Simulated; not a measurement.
# ZrCo3B2, RPBE with spin-orbit coupling: a self-consistent calculation at fixed positions

Program: an electronic-structure code (development build), plane waves with its own PAW datasets. The cell is strained, with displaced atoms. It was generated, and needn't be a real material.

## Input

Lengths are in Å, energies in eV and positions fractional. Keys for the starting density, mixing and convergence are left out.

```yaml
crystal:
  lattice:
    - [2.424147, 4.275766, -0.001853]
    - [-2.311828, 4.210919, 0.072808]
    - [-0.046719, 0.025634, 3.108883]
  atoms:
    - { symbol: Zr, position: [0.975269, 0.99807, 0.005999] }
    - { symbol: Co, position: [0.523063, 0.485908, 0.468193], spin: 3, spin_axis: [-0.01503, 0.00824, 0.99985] }
    - { symbol: Co, position: [0.502171, 0.013015, 0.49375], spin: 3, spin_axis: [-0.01503, 0.00824, 0.99985] }
    - { symbol: Co, position: [0.983004, 0.515653, 0.501878], spin: 3, spin_axis: [-0.01503, 0.00824, 0.99985] }
    - { symbol: B, position: [0.316124, 0.323815, 0.997156] }
    - { symbol: B, position: [0.665783, 0.696414, 0.976807] }
kpoints:
  mp_grid: { grid: [4, 5, 6], shift: [0.0, 0.5, 0.0] }
magnetization:
  noncollinear: true
  spin_orbit: true
scf:
  occupations: { method: gaussian, width: 0.0223 }
hamiltonian:
  pseudopotentials: { kind: paw_fr }
  xc: rpbe
basis:
  ecutwfc: 420
```

## Result

- Free energy: -19902.0773 eV per cell, -3317.0129 eV per atom (its zero depends on the PAW datasets)
- Energy extrapolated to zero smearing: -19902.0769 eV per cell
- Valence electrons: 69
- k-points at the start of the run: 120
- Spin: spinor wavefunctions, with every site's spin moment under 0.01 μB

Electrons near each atom are the smooth valence density's integral over a sphere (radii in Å: Zr 1.40, Co 1.39, B 1.15). The spheres may overlap, only waves up to 11 Å⁻¹ are summed, and the values aren't ionic charges.

| Atom | Electrons |
|---|---|
| Zr 1 | 10.10 |
| Co 2 | 17.34 |
| Co 3 | 17.78 |
| Co 4 | 17.62 |
| B 5 | 3.07 |
| B 6 | 3.16 |

Long-wave Fourier components of the smooth valence density, as its integral over the cell times exp(-iG·r), in electrons:

| h k l | d, Å | Re | Im |
|---|---|---|---|
| 1 1 0 | 4.242 | -9.04 | 1.84 |
| 1 0 0 | 4.182 | -8.22 | 5.01 |
| 0 1 0 | 4.086 | -7.84 | -0.84 |
| 0 0 1 | 3.107 | -29.3 | -2.90 |
| 1 1 1 | 2.528 | 15.0 | -1.83 |
| 1 0 -1 | 2.517 | 14.6 | -4.91 |
| 0 1 1 | 2.516 | 14.6 | 2.35 |
| 1 1 -1 | 2.486 | 14.7 | 2.66 |
| 1 0 1 | 2.472 | 14.8 | 0.24 |
| 2 1 0 | 2.457 | -4.97 | 1.28 |
| 0 1 -1 | 2.433 | 14.9 | -0.54 |
| 1 2 0 | 2.399 | -5.03 | 1.25 |
| 1 -1 0 | 2.366 | -5.15 | -4.69 |
| 2 2 0 | 2.121 | 32.9 | -1.71 |

This state isn't known to be the ground state.
